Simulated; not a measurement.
# Li2AgSnBe5Au, a composed functional: a self-consistent calculation at fixed positions

Program: an electronic-structure code (development build), plane waves with its own PAW datasets. The cell is a stack of two films. It was generated, and needn't be a real material.

## Input

Lengths are in Å, energies in eV and positions fractional. Keys for the starting density, mixing and convergence are left out.

```yaml
crystal:
  lattice:
    - [4.60188, 0.004894, -0.015602]
    - [2.296702, -3.983833, -0.008638]
    - [-0.02814, 0.001742, 8.308399]
  atoms:
    - { symbol: Li, position: [0.924319, 0.366397, 0.432292] }
    - { symbol: Ag, position: [0.925273, 0.39467, 0.058065] }
    - { symbol: Li, position: [0.594037, 0.987727, 0.305514] }
    - { symbol: Sn, position: [0.312981, 0.650554, 0.166175] }
    - { symbol: Be, position: [0.367596, 0.159851, 0.900992] }
    - { symbol: Be, position: [0.149358, 0.063057, 0.659552] }
    - { symbol: Be, position: [0.927586, 0.139423, 0.83411] }
    - { symbol: Be, position: [0.440259, 0.678763, 0.868697] }
    - { symbol: Au, position: [0.558749, 0.390582, 0.602437] }
    - { symbol: Be, position: [0.93946, 0.660566, 0.670206] }
kpoints:
  mp_grid: { grid: [5, 5, 2], shift: [0.0, 0.5, 0.0] }
magnetization:
  spin_polarized: false
scf:
  occupations: { method: fermi_dirac }
  lower_state_search: "off"
hamiltonian:
  pseudopotentials: { kind: paw }
  xc: { exchange: r2scan, correlation: pbesol }
basis:
  ecutwfc: 500
```

## Result

- Free energy: -27713.6246 eV per cell, -2771.3625 eV per atom (its zero depends on the PAW datasets)
- Energy extrapolated to zero smearing: -27713.5876 eV per cell
- Valence electrons: 68
- k-points at the start of the run: 26
- Spin: not polarised

Electrons near each atom are the smooth valence density's integral over a sphere (radii in Å: Li 1.40, Ag 1.40, Sn 1.40, Be 1.31, Au 1.40). The spheres may overlap, only waves up to 11 Å⁻¹ are summed, and the values aren't ionic charges.

| Atom | Electrons |
|---|---|
| Li 1 | 3.18 |
| Ag 2 | 18.35 |
| Li 3 | 2.56 |
| Sn 4 | 12.32 |
| Be 5 | 1.91 |
| Be 6 | 2.07 |
| Be 7 | 2.37 |
| Be 8 | 1.96 |
| Au 9 | 17.97 |
| Be 10 | 1.52 |

Long-wave Fourier components of the smooth valence density, as its integral over the cell times exp(-iG·r), in electrons:

| h k l | d, Å | Re | Im |
|---|---|---|---|
| 0 0 1 | 8.308 | 7.24 | -3.85 |
| 0 0 2 | 4.154 | 8.82 | -28.9 |
| 1 0 0 | 3.989 | -2.92 | 3.68 |
| 0 1 0 | 3.986 | -26.8 | -11.9 |
| 1 1 0 | 3.982 | 14.8 | -9.20 |
| 1 0 -1 | 3.604 | 23.9 | 3.34 |
| 1 1 -1 | 3.599 | -5.82 | -17.1 |
| 0 1 -1 | 3.595 | -12.4 | 1.34 |
| 0 1 1 | 3.593 | 4.26 | 5.38 |
| 1 0 1 | 3.588 | 11.7 | -10.9 |
| 1 1 1 | 3.582 | -14.0 | -9.07 |
| 1 0 -2 | 2.885 | 7.93 | 3.95 |
| 1 1 -2 | 2.883 | -2.71 | 4.56 |
| 0 1 -2 | 2.877 | -4.78 | -31.0 |

This state isn't known to be the ground state.
